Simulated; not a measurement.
# Ga2Rb2S4, a composed functional: a self-consistent calculation at fixed positions

Program: an electronic-structure code (development build), plane waves with its own PAW datasets. The cell is a known structure type with other elements put in, then strained and with its atoms displaced. It was generated, and needn't be a real material.

## Input

Lengths are in Å, energies in eV and positions fractional. Keys for the starting density, mixing and convergence are left out.

```yaml
crystal:
  lattice:
    - [3.525602, 5.749287, -0.03082]
    - [3.410205, -5.679125, -0.004343]
    - [2.180117, 0.033574, -5.557468]
  atoms:
    - { symbol: Ga, position: [0.998328, 0.00485, 0.752089] }
    - { symbol: Ga, position: [0.002779, 0.003715, 0.24815] }
    - { symbol: Rb, position: [0.347865, 0.648386, 0.765269] }
    - { symbol: Rb, position: [0.647004, 0.362558, 0.244011] }
    - { symbol: S, position: [0.277963, 0.080043, 0.915137] }
    - { symbol: S, position: [0.924563, 0.729499, 0.585412] }
    - { symbol: S, position: [0.713507, 0.908079, 0.10248] }
    - { symbol: S, position: [0.081046, 0.275721, 0.407758] }
kpoints:
  mp_grid: { grid: [3, 3, 3], shift: [0.5, 0.5, 0.5] }
magnetization:
  spin_polarized: false
scf:
  occupations: { method: fermi_dirac }
  lower_state_search: "off"
hamiltonian:
  pseudopotentials: { kind: paw }
  xc: { exchange: { rpbe: 0.6, slater: 0.4 }, correlation: lda }
basis:
  ecutwfc: 420
```

## Result

- Free energy: -17681.7043 eV per cell, -2210.2130 eV per atom (its zero depends on the PAW datasets)
- Energy extrapolated to zero smearing: -17681.7043 eV per cell
- Valence electrons: 68
- k-points at the start of the run: 14
- Spin: not polarised

Electrons near each atom are the smooth valence density's integral over a sphere (radii in Å: Ga 1.40, Rb 1.40, S 1.32). The spheres may overlap, only waves up to 11 Å⁻¹ are summed, and the values aren't ionic charges.

| Atom | Electrons |
|---|---|
| Ga 1 | 12.68 |
| Ga 2 | 12.84 |
| Rb 3 | 7.44 |
| Rb 4 | 7.45 |
| S 5 | 5.51 |
| S 6 | 5.54 |
| S 7 | 5.50 |
| S 8 | 5.58 |

Long-wave Fourier components of the smooth valence density, as the integral over the cell of the density times exp(-iG·r), in electrons:

| h k l | d, Å | Re | Im |
|---|---|---|---|
| 1 -1 0 | 5.713 | 25.8 | 0.30 |
| 1 0 0 | 5.654 | 21.3 | -0.40 |
| 0 1 0 | 5.572 | 21.1 | 0.03 |
| 0 0 1 | 5.546 | 1.01 | -0.66 |
| 1 0 1 | 4.825 | 3.93 | -0.25 |
| 0 1 1 | 4.759 | -4.50 | 0.46 |
| 1 -1 1 | 3.988 | -3.04 | -0.61 |
| 1 -1 -1 | 3.971 | 2.93 | 0.90 |
| 1 0 -1 | 3.438 | -15.8 | -0.62 |
| 0 1 -1 | 3.424 | 14.5 | 0.07 |
| 1 1 1 | 3.381 | -0.20 | -0.01 |
| 2 -1 0 | 3.304 | 26.1 | 0.77 |
| 1 -2 0 | 3.254 | 25.9 | 1.35 |
| 1 1 0 | 3.222 | 20.5 | -0.86 |

This state isn't known to be the ground state.
